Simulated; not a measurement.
# Sm4SbAs3Te4, a composed functional: a self-consistent calculation at fixed positions

Program: an electronic-structure code (development build), plane waves with its own PAW datasets. The cell is a crystal's, with a point defect. It was generated, and needn't be a real material.

## Input

Lengths are in Å, energies in eV and positions fractional. Keys for the starting density, mixing and convergence are left out.

```yaml
crystal:
  lattice:
    - [7.893424, -0.231697, -0.037658]
    - [-0.124154, 4.400963, -0.024556]
    - [-0.049388, -0.060102, 9.86012]
  atoms:
    - { symbol: Sm, position: [0.209499, 0.218517, 0.353931] }
    - { symbol: Sm, position: [0.272228, 0.759954, 0.856336] }
    - { symbol: Sm, position: [0.700502, 0.222145, 0.180398] }
    - { symbol: Sm, position: [0.788494, 0.753112, 0.639384] }
    - { symbol: Sb, position: [0.079524, 0.216816, 0.043299] }
    - { symbol: As, position: [0.411993, 0.731906, 0.543744] }
    - { symbol: As, position: [0.596809, 0.262246, 0.467482] }
    - { symbol: As, position: [0.89262, 0.759535, 0.954196] }
    - { symbol: Te, position: [0.084608, 0.232514, 0.668589] }
    - { symbol: Te, position: [0.435433, 0.757378, 0.140882] }
    - { symbol: Te, position: [0.56769, 0.210537, 0.857611] }
    - { symbol: Te, position: [0.92966, 0.717361, 0.321186] }
kpoints:
  mp_grid: { grid: [3, 4, 2], shift: [0.0, 0.5, 0.5] }
magnetization:
  spin_polarized: false
scf:
  occupations: { method: fermi_dirac }
  lower_state_search: standard
hamiltonian:
  pseudopotentials: { kind: paw }
  xc: { exchange: r2scan, correlation: pbesol }
basis:
  ecutwfc: 500
```

## Result

- Free energy: -82207.5827 eV per cell, -6850.6319 eV per atom (its zero depends on the PAW datasets)
- Energy extrapolated to zero smearing: -82207.2460 eV per cell
- Valence electrons: 188
- k-points at the start of the run: 12
- Spin: not polarised

Electrons near each atom are the smooth valence density's integral over a sphere (radii in Å: Sm 1.40, Sb 1.40, As 1.40, Te 1.40). The spheres may overlap, only waves up to 11 Å⁻¹ are summed, and the values aren't ionic charges.

| Atom | Electrons |
|---|---|
| Sm 1 | 13.61 |
| Sm 2 | 13.67 |
| Sm 3 | 13.68 |
| Sm 4 | 13.60 |
| Sb 5 | 13.15 |
| As 6 | 13.88 |
| As 7 | 13.98 |
| As 8 | 13.98 |
| Te 9 | 14.23 |
| Te 10 | 14.25 |
| Te 11 | 14.16 |
| Te 12 | 14.26 |

Long-wave Fourier components of the smooth valence density, as its integral over the cell times exp(-iG·r), in electrons:

| h k l | d, Å | Re | Im |
|---|---|---|---|
| 0 0 1 | 9.859 | 1.57 | -1.26 |
| 1 0 0 | 7.883 | -0.82 | 1.46 |
| 1 0 -1 | 6.188 | 4.65 | -1.13 |
| 1 0 1 | 6.127 | 12.4 | -0.66 |
| 0 0 2 | 4.930 | 7.17 | 0.43 |
| 0 1 0 | 4.395 | 8.42 | 1.54 |
| 1 0 -2 | 4.199 | -16.4 | -3.34 |
| 1 0 2 | 4.160 | 0.83 | 1.51 |
| 0 1 -1 | 4.032 | 16.0 | 2.31 |
| 0 1 1 | 3.996 | -1.24 | 5.85 |
| 2 0 0 | 3.942 | 8.25 | -3.21 |
| 1 -1 0 | 3.937 | 1.09 | -3.07 |
| 1 1 0 | 3.748 | -0.70 | -0.64 |
| 2 0 -1 | 3.673 | 1.15 | 5.15 |

This state isn't known to be the ground state.
